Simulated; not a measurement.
# Be2P2, a composed functional: a self-consistent calculation at fixed positions

Program: an electronic-structure code (development build), plane waves with its own PAW datasets. The cell is a known structure type with other elements put in, then strained and with its atoms displaced. It was generated, and needn't be a real material.

## Input

Lengths are in Å, energies in eV and positions fractional. Keys for the starting density, mixing and convergence are left out.

```yaml
crystal:
  lattice:
    - [3.268072, -0.003789, 0.016174]
    - [-1.637317, 2.89696, -0.02673]
    - [0.02624, -0.034925, 5.365324]
  atoms:
    - { symbol: Be, position: [0.343991, 0.689974, 0.006101] }
    - { symbol: Be, position: [0.647432, 0.295191, 0.518962] }
    - { symbol: P, position: [0.321765, 0.645165, 0.361076] }
    - { symbol: P, position: [0.672431, 0.316788, 0.870514] }
kpoints:
  mp_grid: { grid: [4, 4, 2], shift: [0, 0, 0] }
magnetization:
  spin_polarized: false
scf:
  occupations: { method: fermi_dirac, width: 0.0133 }
hamiltonian:
  pseudopotentials: { kind: paw }
  xc:
    exchange: pbe
    correlation: pbe
    exx: { coeff: 0.233, omega: 0.193 }
basis:
  ecutwfc: 420
```

## Result

The hybrid ran on the mesh above. Its free energy and density were then corrected to a 6×6×4 mesh, by adding the change that a PBE run showed between the two meshes.

- Free energy: -1696.5036 eV per cell, -424.1259 eV per atom (its zero depends on the PAW datasets)
- Valence electrons: 14
- k-points at the start of the run: 20
- Spin: not polarised

Electrons near each atom are the smooth valence density's integral over a sphere (radii in Å: Be 1.31, P 1.39). The spheres may overlap, only waves up to 11 Å⁻¹ are summed, and the values aren't ionic charges.

| Atom | Electrons |
|---|---|
| Be 1 | 2.97 |
| Be 2 | 2.83 |
| P 3 | 4.76 |
| P 4 | 4.87 |

Long-wave Fourier components of the smooth valence density, as its integral over the cell times exp(-iG·r), in electrons:

| h k l | d, Å | Re | Im |
|---|---|---|---|
| 0 0 1 | 5.365 | 0.20 | -0.02 |
| 0 1 0 | 2.895 | -2.03 | -0.21 |
| 1 -1 0 | 2.849 | -2.41 | 0.18 |
| 1 0 0 | 2.843 | -2.12 | -0.05 |
| 0 0 2 | 2.682 | 0.58 | 2.41 |
| 0 1 -1 | 2.562 | -1.45 | -0.75 |
| 0 1 1 | 2.534 | 1.60 | -0.36 |
| 1 -1 1 | 2.532 | 1.33 | -0.77 |
| 1 0 1 | 2.514 | -1.59 | 0.64 |
| 1 0 -1 | 2.510 | 1.50 | 0.70 |
| 1 -1 -1 | 2.501 | -1.62 | -0.44 |
| 0 1 -2 | 1.980 | 0.02 | 0.20 |
| 1 -1 2 | 1.968 | -0.05 | -0.27 |
| 0 1 2 | 1.955 | 0.08 | -0.19 |

This state isn't known to be the ground state.
